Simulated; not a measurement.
# S2O8Co2, PBE: a self-consistent calculation at fixed positions

Program: an electronic-structure code (development build), plane waves with its own PAW datasets. The cell matches entry 2310569 of the Crystallography Open Database, at 1.018 times its volume per atom.

## Input

Lengths are in Å, energies in eV and positions fractional. Keys for the starting density, mixing and convergence are left out.

```yaml
crystal:
  lattice:
    - [8.720984, 0.0, 0.0]
    - [0.0, 6.739399, 0.0]
    - [-0.532594, 0.0, 4.748158]
  atoms:
    - { symbol: S, position: [0.32, 0.25, 0.98] }
    - { symbol: S, position: [0.68, 0.75, 0.02] }
    - { symbol: O, position: [0.38, 0.25, 0.71] }
    - { symbol: O, position: [0.62, 0.75, 0.29] }
    - { symbol: Co, position: [0.0, 0.0, 0.0] }
    - { symbol: Co, position: [0.0, 0.5, 0.0] }
    - { symbol: O, position: [0.15, 0.25, 0.92] }
    - { symbol: O, position: [0.85, 0.75, 0.08] }
    - { symbol: O, position: [0.38, 0.07, 0.12] }
    - { symbol: O, position: [0.62, 0.57, 0.88] }
    - { symbol: O, position: [0.62, 0.93, 0.88] }
    - { symbol: O, position: [0.38, 0.43, 0.12] }
kpoints:
  mp_grid: { grid: [2, 3, 4], shift: [0.0, 0.0, 0.0] }
magnetization:
  spin_polarized: false
scf:
  occupations: { method: fermi_dirac }
  lower_state_search: "off"
hamiltonian:
  pseudopotentials: { kind: paw }
  xc: pbe
basis:
  ecutwfc: 420
```

## Result

- Free energy: -16577.4770 eV per cell, -1381.4564 eV per atom (its zero depends on the PAW datasets)
- Energy extrapolated to zero smearing: -16576.9685 eV per cell
- Valence electrons: 94
- k-points at the start of the run: 12
- Spin: not polarised

Electrons near each atom are the smooth valence density's integral over a sphere (radii in Å: S 1.32, O 0.95, Co 1.39). The spheres may overlap, only waves up to 11 Å⁻¹ are summed, and the values aren't ionic charges.

| Atom | Electrons |
|---|---|
| S 1 | 10.58 |
| S 2 | 10.58 |
| O 3 | 5.85 |
| O 4 | 5.85 |
| Co 5 | 15.81 |
| Co 6 | 15.81 |
| O 7 | 5.91 |
| O 8 | 5.91 |
| O 9 | 5.84 |
| O 10 | 5.84 |
| O 11 | 5.84 |
| O 12 | 5.84 |

Long-wave Fourier components of the smooth valence density, as the integral over the cell of the density times exp(-iG·r), in electrons:

| h k l | d, Å | Re | Im |
|---|---|---|---|
| 1 0 0 | 8.667 | 8.74 | 0.00 |
| 1 1 0 | 5.320 | -30.4 | 0.00 |
| 1 -1 0 | 5.320 | 30.4 | 0.00 |
| 0 0 1 | 4.748 | 59.3 | 0.00 |
| 1 0 -1 | 4.375 | 20.0 | 0.00 |
| 2 0 0 | 4.333 | 22.8 | 0.00 |
| 1 0 1 | 3.981 | 23.4 | 0.00 |
| 0 1 1 | 3.882 | 9.57 | 0.00 |
| 0 1 -1 | 3.882 | -9.57 | 0.00 |
| 1 1 -1 | 3.669 | -14.5 | 0.00 |
| 1 -1 -1 | 3.669 | 14.5 | 0.00 |
| 2 1 0 | 3.645 | 13.3 | 0.00 |
| 2 -1 0 | 3.645 | -13.3 | 0.00 |
| 1 1 1 | 3.428 | -14.4 | 0.00 |

This state isn't known to be the ground state. Spin polarisation was switched off, and a magnetic state may lie much lower.
